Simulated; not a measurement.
# Cd4P6Br2, revPBE with spin-orbit coupling: a self-consistent calculation at fixed positions

Program: an electronic-structure code (development build), plane waves with its own PAW datasets. The cell is a known structure type with other elements put in, at an estimated volume. It was generated, and needn't be a real material.

## Input

Lengths are in Å, energies in eV and positions fractional. Keys for the starting density, mixing and convergence are left out.

```yaml
crystal:
  lattice:
    - [4.037839, 4.572266, 0.0]
    - [4.037839, -4.572266, 0.0]
    - [1.253322, 0.0, -7.25599]
  atoms:
    - { symbol: Cd, position: [0.141, 0.859, 0.0] }
    - { symbol: Cd, position: [0.859, 0.141, 0.5] }
    - { symbol: Cd, position: [0.645, 0.355, 0.931] }
    - { symbol: Cd, position: [0.355, 0.645, 0.431] }
    - { symbol: P, position: [0.19, 0.104, 0.676] }
    - { symbol: P, position: [0.104, 0.19, 0.176] }
    - { symbol: P, position: [0.032, 0.452, 0.96] }
    - { symbol: P, position: [0.452, 0.032, 0.46] }
    - { symbol: P, position: [0.432, 0.344, 0.239] }
    - { symbol: P, position: [0.344, 0.432, 0.739] }
    - { symbol: Br, position: [0.614, 0.866, 0.94] }
    - { symbol: Br, position: [0.866, 0.614, 0.44] }
kpoints:
  mp_grid: { grid: [3, 3, 3], shift: [0.0, 0.0, 0.0] }
magnetization:
  noncollinear: true
  spin_orbit: true
scf:
  occupations: { method: fermi_dirac }
hamiltonian:
  pseudopotentials: { kind: paw_fr }
  xc: revpbe
basis:
  ecutwfc: 420
```

## Result

- Free energy: -43179.0471 eV per cell, -3598.2539 eV per atom (its zero depends on the PAW datasets)
- Energy extrapolated to zero smearing: -43179.0467 eV per cell
- Valence electrons: 124
- k-points at the start of the run: 10
- Spin: spinor wavefunctions, with every site's spin moment under 0.01 μB

Electrons near each atom are the smooth valence density's integral over a sphere (radii in Å: Cd 1.40, P 1.39, Br 1.40). The spheres may overlap, only waves up to 11 Å⁻¹ are summed, and the values aren't ionic charges.

| Atom | Electrons |
|---|---|
| Cd 1 | 18.76 |
| Cd 2 | 18.76 |
| Cd 3 | 18.89 |
| Cd 4 | 18.89 |
| P 5 | 4.71 |
| P 6 | 4.71 |
| P 7 | 4.66 |
| P 8 | 4.66 |
| P 9 | 4.67 |
| P 10 | 4.67 |
| Br 11 | 6.07 |
| Br 12 | 6.07 |

Long-wave Fourier components of the smooth valence density, as the integral over the cell of the density times exp(-iG·r), in electrons:

| h k l | d, Å | Re | Im |
|---|---|---|---|
| 0 1 0 | 6.003 | -0.85 | -4.71 |
| 1 0 0 | 6.003 | -0.85 | -4.71 |
| 0 1 1 | 4.948 | 8.53 | 2.61 |
| 1 0 1 | 4.948 | -8.53 | -2.61 |
| 1 -1 0 | 4.572 | -9.53 | 0.00 |
| 0 1 -1 | 4.359 | -8.59 | 0.37 |
| 1 0 -1 | 4.359 | 8.59 | -0.37 |
| 1 1 0 | 3.979 | 48.0 | -1.55 |
| 1 -1 1 | 3.868 | 8.57 | -46.3 |
| 1 -1 -1 | 3.868 | -8.57 | -46.3 |
| 0 0 2 | 3.628 | 51.5 | 25.8 |
| 0 1 2 | 3.298 | 2.47 | -7.97 |
| 1 0 2 | 3.298 | 2.47 | -7.97 |
| 0 2 0 | 3.002 | -9.17 | 0.35 |

This state isn't known to be the ground state.
